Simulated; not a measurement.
# Si2O6Ca4, r2SCAN: a self-consistent calculation at fixed positions

Program: an electronic-structure code (development build), plane waves with its own PAW datasets. The cell is a known structure type with other elements put in, at an estimated volume. It was generated, and needn't be a real material.

## Input

Lengths are in Å, energies in eV and positions fractional. Keys for the starting density, mixing and convergence are left out.

```yaml
crystal:
  lattice:
    - [0.0, 6.277958, 0.0]
    - [5.438463, -3.138979, 0.0]
    - [0.0, 0.0, -5.016109]
  atoms:
    - { symbol: Si, position: [0.166, 0.0, 0.437] }
    - { symbol: Si, position: [0.834, 0.0, 0.937] }
    - { symbol: O, position: [0.416, 0.26, 0.5] }
    - { symbol: O, position: [0.584, 0.74, 0.0] }
    - { symbol: O, position: [0.156, 0.74, 0.5] }
    - { symbol: O, position: [0.844, 0.26, 0.0] }
    - { symbol: Ca, position: [0.505, 0.332, 0.0] }
    - { symbol: Ca, position: [0.495, 0.668, 0.5] }
    - { symbol: Ca, position: [0.173, 0.668, 0.0] }
    - { symbol: Ca, position: [0.827, 0.332, 0.5] }
    - { symbol: O, position: [0.077, 0.0, 0.105] }
    - { symbol: O, position: [0.923, 0.0, 0.605] }
kpoints:
  mp_grid: { grid: [4, 4, 4], shift: [0.0, 0.0, 0.0] }
magnetization:
  spin_polarized: false
scf:
  occupations: { method: fermi_dirac }
  lower_state_search: "off"
hamiltonian:
  pseudopotentials: { kind: paw }
  xc: r2scan
basis:
  ecutwfc: 500
```

## Result

- Free energy: -11987.7110 eV per cell, -998.9759 eV per atom (its zero depends on the PAW datasets)
- Energy extrapolated to zero smearing: -11987.5537 eV per cell
- Valence electrons: 84
- k-points at the start of the run: 21
- Spin: not polarised

Electrons near each atom are the smooth valence density's integral over a sphere (radii in Å: Si 1.40, O 0.95, Ca 1.40). The spheres may overlap, only waves up to 11 Å⁻¹ are summed, and the values aren't ionic charges.

| Atom | Electrons |
|---|---|
| Si 1 | 6.31 |
| Si 2 | 6.31 |
| O 3 | 5.84 |
| O 4 | 5.84 |
| O 5 | 5.84 |
| O 6 | 5.84 |
| Ca 7 | 8.61 |
| Ca 8 | 8.61 |
| Ca 9 | 8.61 |
| Ca 10 | 8.61 |
| O 11 | 5.89 |
| O 12 | 5.89 |

Long-wave Fourier components of the smooth valence density, as its integral over the cell times exp(-iG·r), in electrons:

| h k l | d, Å | Re | Im |
|---|---|---|---|
| 0 1 0 | 5.439 | -1.13 | 0.00 |
| 1 0 0 | 5.437 | 0.25 | 0.00 |
| 1 -1 0 | 5.437 | 0.25 | 0.00 |
| 1 0 1 | 3.687 | -3.88 | 0.91 |
| 1 0 -1 | 3.687 | 3.88 | 0.91 |
| 1 -1 1 | 3.687 | -3.88 | 0.91 |
| 1 -1 -1 | 3.687 | 3.88 | 0.91 |
| 1 1 0 | 3.140 | 24.5 | 0.00 |
| 1 -2 0 | 3.140 | 24.5 | 0.00 |
| 2 -1 0 | 3.139 | -22.6 | 0.00 |
| 0 2 0 | 2.719 | -17.8 | 0.00 |
| 2 0 0 | 2.719 | 9.57 | 0.00 |
| 2 -2 0 | 2.719 | 9.57 | 0.00 |
| 1 1 1 | 2.661 | -2.78 | 2.55 |

This state isn't known to be the ground state.
